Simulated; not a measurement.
# Ni4SnMg, PBE: a self-consistent calculation at fixed positions

Program: an electronic-structure code (development build), plane waves with its own PAW datasets. The cell is a known structure type with other elements put in, then strained and with its atoms displaced. It was generated, and needn't be a real material.

## Input

Lengths are in Å, energies in eV and positions fractional. Keys for the starting density, mixing and convergence are left out.

```yaml
crystal:
  lattice:
    - [0.023826, 3.442299, 3.455477]
    - [3.371024, -0.017744, 3.497047]
    - [3.353747, 3.466592, -0.000467]
  atoms:
    - { symbol: Ni, position: [0.606694, 0.61134, 0.66688] }
    - { symbol: Ni, position: [0.081752, 0.629535, 0.675822] }
    - { symbol: Ni, position: [0.61072, 0.624148, 0.125688] }
    - { symbol: Ni, position: [0.60228, 0.075137, 0.706334] }
    - { symbol: Sn, position: [0.009822, 9.9e-05, 0.992859] }
    - { symbol: Mg, position: [0.213143, 0.271377, 0.264928] }
kpoints:
  mp_grid: { grid: [5, 5, 5], shift: [0.0, 0.0, 0.0] }
magnetization:
  spin_polarized: false
scf:
  occupations: { method: fermi_dirac }
  lower_state_search: "off"
hamiltonian:
  pseudopotentials: { kind: paw }
  xc: pbe
basis:
  ecutwfc: 420
```

## Result

- Free energy: -31307.0741 eV per cell, -5217.8457 eV per atom (its zero depends on the PAW datasets)
- Energy extrapolated to zero smearing: -31306.9977 eV per cell
- Valence electrons: 96
- k-points at the start of the run: 63
- Spin: not polarised

Electrons near each atom are the smooth valence density's integral over a sphere (radii in Å: Ni 1.38, Sn 1.40, Mg 1.40). The spheres may overlap, only waves up to 11 Å⁻¹ are summed, and the values aren't ionic charges.

| Atom | Electrons |
|---|---|
| Ni 1 | 17.98 |
| Ni 2 | 18.05 |
| Ni 3 | 18.10 |
| Ni 4 | 18.08 |
| Sn 5 | 12.38 |
| Mg 6 | 9.13 |

Long-wave Fourier components of the smooth valence density, as its integral over the cell times exp(-iG·r), in electrons:

| h k l | d, Å | Re | Im |
|---|---|---|---|
| 0 1 0 | 3.988 | -10.5 | 16.8 |
| 1 1 1 | 3.962 | -11.3 | -13.9 |
| 0 0 1 | 3.961 | 1.37 | 23.2 |
| 1 0 0 | 3.925 | -10.8 | 12.5 |
| 1 1 0 | 3.476 | -4.04 | -2.86 |
| 1 0 1 | 3.463 | -6.29 | -0.15 |
| 0 1 1 | 3.350 | -2.98 | 2.88 |
| 0 1 -1 | 2.468 | 15.8 | -1.97 |
| 2 1 1 | 2.439 | 12.8 | 1.22 |
| 1 2 1 | 2.427 | 13.2 | -4.44 |
| 1 1 2 | 2.410 | 10.8 | -8.68 |
| 1 -1 0 | 2.405 | 13.1 | 1.73 |
| 1 0 -1 | 2.398 | 11.2 | 5.25 |
| 1 2 0 | 2.102 | 12.2 | 25.2 |

This state isn't known to be the ground state.
